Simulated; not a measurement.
# CaLa2Sb2, r2SCAN: a self-consistent calculation at fixed positions

Program: an electronic-structure code (development build), plane waves with its own PAW datasets. The cell is a known structure type with other elements put in, at an estimated volume, with no exact symmetry. It was generated, and needn't be a real material.

## Input

Lengths are in Å, energies in eV and positions fractional. Keys for the starting density, mixing and convergence are left out.

```yaml
crystal:
  lattice:
    - [4.92773524, 0.05790024, 0.02244593]
    - [-2.41372503, 4.26696255, 0.03933263]
    - [0.03651022, 0.09495583, 8.06288296]
  atoms:
    - { symbol: Ca, position: [0.028367, 0.049529, 0.994242] }
    - { symbol: La, position: [0.351395, 0.642115, 0.611378] }
    - { symbol: La, position: [0.698788, 0.30199, 0.377751] }
    - { symbol: Sb, position: [0.35124, 0.728999, 0.187949] }
    - { symbol: Sb, position: [0.664008, 0.300202, 0.73868] }
kpoints:
  mp_grid: { grid: [4, 4, 3], shift: [0.5, 0.0, 0.5] }
magnetization:
  spin_polarized: false
scf:
  occupations: { method: gaussian, width: 0.0871 }
  lower_state_search: "off"
hamiltonian:
  pseudopotentials: { kind: paw }
  xc: r2scan
basis:
  ecutwfc: 500
```

## Result

- Free energy: -27353.1321 eV per cell, -5470.6264 eV per atom (its zero depends on the PAW datasets)
- Energy extrapolated to zero smearing: -27353.1248 eV per cell
- Valence electrons: 62
- k-points at the start of the run: 24
- Spin: not polarised

Electrons near each atom are the smooth valence density's integral over a sphere (radii in Å: Ca 1.40, La 1.40, Sb 1.40). The spheres may overlap, only waves up to 11 Å⁻¹ are summed, and the values aren't ionic charges.

| Atom | Electrons |
|---|---|
| Ca 1 | 8.33 |
| La 2 | 8.32 |
| La 3 | 8.32 |
| Sb 4 | 13.29 |
| Sb 5 | 13.42 |

Long-wave Fourier components of the smooth valence density, as its integral over the cell times exp(-iG·r), in electrons:

| h k l | d, Å | Re | Im |
|---|---|---|---|
| 0 0 1 | 8.061 | -0.66 | 0.81 |
| 1 0 0 | 4.317 | -11.5 | 0.27 |
| 0 1 0 | 4.294 | -4.24 | -2.81 |
| 1 -1 0 | 4.231 | -15.2 | 2.49 |
| 0 0 2 | 4.030 | -10.7 | -8.81 |
| 1 0 1 | 3.837 | -2.25 | -5.81 |
| 0 1 1 | 3.827 | 23.5 | 0.36 |
| 1 0 -1 | 3.775 | 18.6 | -5.10 |
| 0 1 -1 | 3.754 | -3.75 | 5.97 |
| 1 -1 -1 | 3.753 | -0.81 | 0.09 |
| 1 -1 1 | 3.740 | 17.2 | 5.05 |
| 1 0 2 | 2.975 | 2.64 | 1.99 |
| 0 1 2 | 2.974 | 20.1 | 3.56 |
| 1 -1 -2 | 2.924 | 6.12 | -0.08 |

This state isn't known to be the ground state.
